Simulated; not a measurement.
# PdHgCl6Rb2, r2SCAN: a self-consistent calculation at fixed positions

Program: an electronic-structure code (development build), plane waves with its own PAW datasets. The cell is a known structure type with other elements put in, then strained and with its atoms displaced. It was generated, and needn't be a real material.

## Input

Lengths are in Å, energies in eV and positions fractional. Keys for the starting density, mixing and convergence are left out.

```yaml
crystal:
  lattice:
    - [0.009185, 7.424943, 0.163466]
    - [7.428449, 0.009185, 0.069311]
    - [3.668111, 3.597478, -5.40456]
  atoms:
    - { symbol: Pd, position: [0.99221, 0.014462, 0.998209] }
    - { symbol: Hg, position: [0.49883, 0.485513, 0.009609] }
    - { symbol: Cl, position: [0.288382, 0.269361, 0.424128] }
    - { symbol: Cl, position: [0.718803, 0.706725, 0.578751] }
    - { symbol: Rb, position: [0.750675, 0.238729, 0.488842] }
    - { symbol: Rb, position: [0.253149, 0.782929, 0.477609] }
    - { symbol: Cl, position: [0.224407, 0.228044, 0.993071] }
    - { symbol: Cl, position: [0.224073, 0.795194, 0.980949] }
    - { symbol: Cl, position: [0.780423, 0.794517, 0.99638] }
    - { symbol: Cl, position: [0.786753, 0.225621, 0.989704] }
kpoints:
  mp_grid: { grid: [3, 3, 3], shift: [0.5, 0.0, 0.0] }
magnetization:
  spin_polarized: false
scf:
  occupations: { method: fermi_dirac, width: 0.0172 }
  lower_state_search: "off"
hamiltonian:
  pseudopotentials: { kind: paw }
  xc: r2scan
basis:
  ecutwfc: 500
```

## Result

- Free energy: -33884.1046 eV per cell, -3388.4105 eV per atom (its zero depends on the PAW datasets)
- Energy extrapolated to zero smearing: -33884.1046 eV per cell
- Valence electrons: 98
- k-points at the start of the run: 14
- Spin: not polarised

Electrons near each atom are the smooth valence density's integral over a sphere (radii in Å: Pd 1.40, Hg 1.40, Cl 1.28, Rb 1.40). The spheres may overlap, only waves up to 11 Å⁻¹ are summed, and the values aren't ionic charges.

| Atom | Electrons |
|---|---|
| Pd 1 | 17.47 |
| Hg 2 | 18.56 |
| Cl 3 | 6.25 |
| Cl 4 | 6.20 |
| Rb 5 | 7.42 |
| Rb 6 | 7.42 |
| Cl 7 | 6.25 |
| Cl 8 | 6.22 |
| Cl 9 | 6.26 |
| Cl 10 | 6.33 |

Long-wave Fourier components of the smooth valence density, as its integral over the cell times exp(-iG·r), in electrons:

| h k l | d, Å | Re | Im |
|---|---|---|---|
| 1 0 0 | 6.285 | 0.21 | 0.59 |
| 0 1 0 | 6.215 | 3.22 | -3.66 |
| 0 1 1 | 6.109 | -1.54 | -2.11 |
| 1 0 1 | 6.036 | -0.17 | 2.10 |
| 0 0 1 | 5.516 | 32.0 | -0.72 |
| 1 1 1 | 5.254 | 31.0 | 0.80 |
| 1 -1 0 | 5.244 | 30.9 | -0.80 |
| 1 1 0 | 3.891 | 31.0 | -0.60 |
| 1 -1 -1 | 3.835 | 31.3 | 2.33 |
| 1 -1 1 | 3.767 | 30.6 | 2.27 |
| 1 1 2 | 3.724 | 31.1 | 1.44 |
| 0 2 1 | 3.714 | 29.9 | 1.65 |
| 2 0 1 | 3.710 | 30.2 | 0.94 |
| 1 0 -1 | 3.354 | 7.38 | -0.82 |

This state isn't known to be the ground state.
